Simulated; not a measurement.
# O10Mo2Ni2, PBE +U: a self-consistent calculation at fixed positions

Program: an electronic-structure code (development build), plane waves with its own PAW datasets. The cell is a known structure type with other elements put in, at an estimated volume. It was generated, and needn't be a real material.

## Input

Lengths are in Å, energies in eV and positions fractional. Keys for the starting density, mixing and convergence are left out.

```yaml
crystal:
  lattice:
    - [6.58673243, 0.0, 0.0]
    - [0.0, 6.58673243, 0.0]
    - [0.0, 0.0, 4.25100312]
  atoms:
    - { symbol: O, position: [0.25, 0.25, 0.2327] }
    - { symbol: O, position: [0.75, 0.75, 0.7673] }
    - { symbol: O, position: [0.7034, 0.4623, 0.2597] }
    - { symbol: O, position: [0.0377, 0.7034, 0.2597] }
    - { symbol: O, position: [0.7966, 0.0377, 0.2597] }
    - { symbol: O, position: [0.4623, 0.7966, 0.2597] }
    - { symbol: O, position: [0.2966, 0.5377, 0.7403] }
    - { symbol: O, position: [0.9623, 0.2966, 0.7403] }
    - { symbol: O, position: [0.2034, 0.9623, 0.7403] }
    - { symbol: O, position: [0.5377, 0.2034, 0.7403] }
    - { symbol: Mo, position: [0.25, 0.75, 0.5] }
    - { symbol: Mo, position: [0.75, 0.25, 0.5] }
    - { symbol: Ni, position: [0.25, 0.25, 0.8395] }
    - { symbol: Ni, position: [0.75, 0.75, 0.1605] }
kpoints:
  mp_grid: { grid: [3, 3, 4], shift: [0.5, 0.5, 0.5] }
magnetization:
  spin_polarized: true
scf:
  occupations: { method: gaussian, width: 0.1489 }
hamiltonian:
  pseudopotentials: { kind: paw }
  xc: pbe
  hubbard:
    projectors: all-electron-ortho-atomic
    sites: [{ species: Ni, l: d, u_eff: 4.25 }]
basis:
  ecutwfc: 420
```

## Result

- Free energy: -27253.0051 eV per cell, -1946.6432 eV per atom (its zero depends on the PAW datasets)
- Energy extrapolated to zero smearing: -27253.0047 eV per cell
- Valence electrons: 124
- k-points at the start of the run: 6
- Spin: collinear
- Total spin moment of the cell: about 8.0 μB

Electrons near each atom are the smooth valence density's integral over a sphere (radii in Å: O 0.95, Mo 1.40, Ni 1.38). The spheres may overlap, only waves up to 11 Å⁻¹ are summed, and the values aren't ionic charges. The spin moments are the program's own, from other spheres that don't overlap.

| Atom | Electrons | Spin moment, μB |
|---|---|---|
| O 1 | 5.43 | 1.04 |
| O 2 | 5.43 | 1.04 |
| O 3 | 5.75 | 0.14 |
| O 4 | 5.75 | 0.14 |
| O 5 | 5.75 | 0.14 |
| O 6 | 5.75 | 0.14 |
| O 7 | 5.75 | 0.14 |
| O 8 | 5.75 | 0.14 |
| O 9 | 5.75 | 0.14 |
| O 10 | 5.75 | 0.14 |
| Mo 11 | 14.51 | 0.03 |
| Mo 12 | 14.51 | 0.03 |
| Ni 13 | 18.44 | 1.83 |
| Ni 14 | 18.44 | 1.83 |

Long-wave Fourier components of the smooth valence density, as its integral over the cell times exp(-iG·r), in electrons:

| h k l | d, Å | Re | Im |
|---|---|---|---|
| 1 1 0 | 4.657 | -11.2 | 0.00 |
| 1 -1 0 | 4.657 | 11.2 | 0.00 |
| 0 0 1 | 4.251 | -4.85 | 0.00 |
| 0 1 1 | 3.572 | 28.9 | 0.00 |
| 0 1 -1 | 3.572 | -28.9 | 0.00 |
| 1 0 1 | 3.572 | 28.9 | 0.00 |
| 1 0 -1 | 3.572 | -28.9 | 0.00 |
| 0 2 0 | 3.293 | -52.0 | 0.00 |
| 2 0 0 | 3.293 | -52.0 | 0.00 |
| 1 1 1 | 3.140 | -31.7 | 0.00 |
| 1 1 -1 | 3.140 | -31.7 | 0.00 |
| 1 -1 1 | 3.140 | 31.7 | 0.00 |
| 1 -1 -1 | 3.140 | 31.7 | 0.00 |
| 0 2 1 | 2.603 | -1.34 | 0.00 |

This state isn't known to be the ground state.
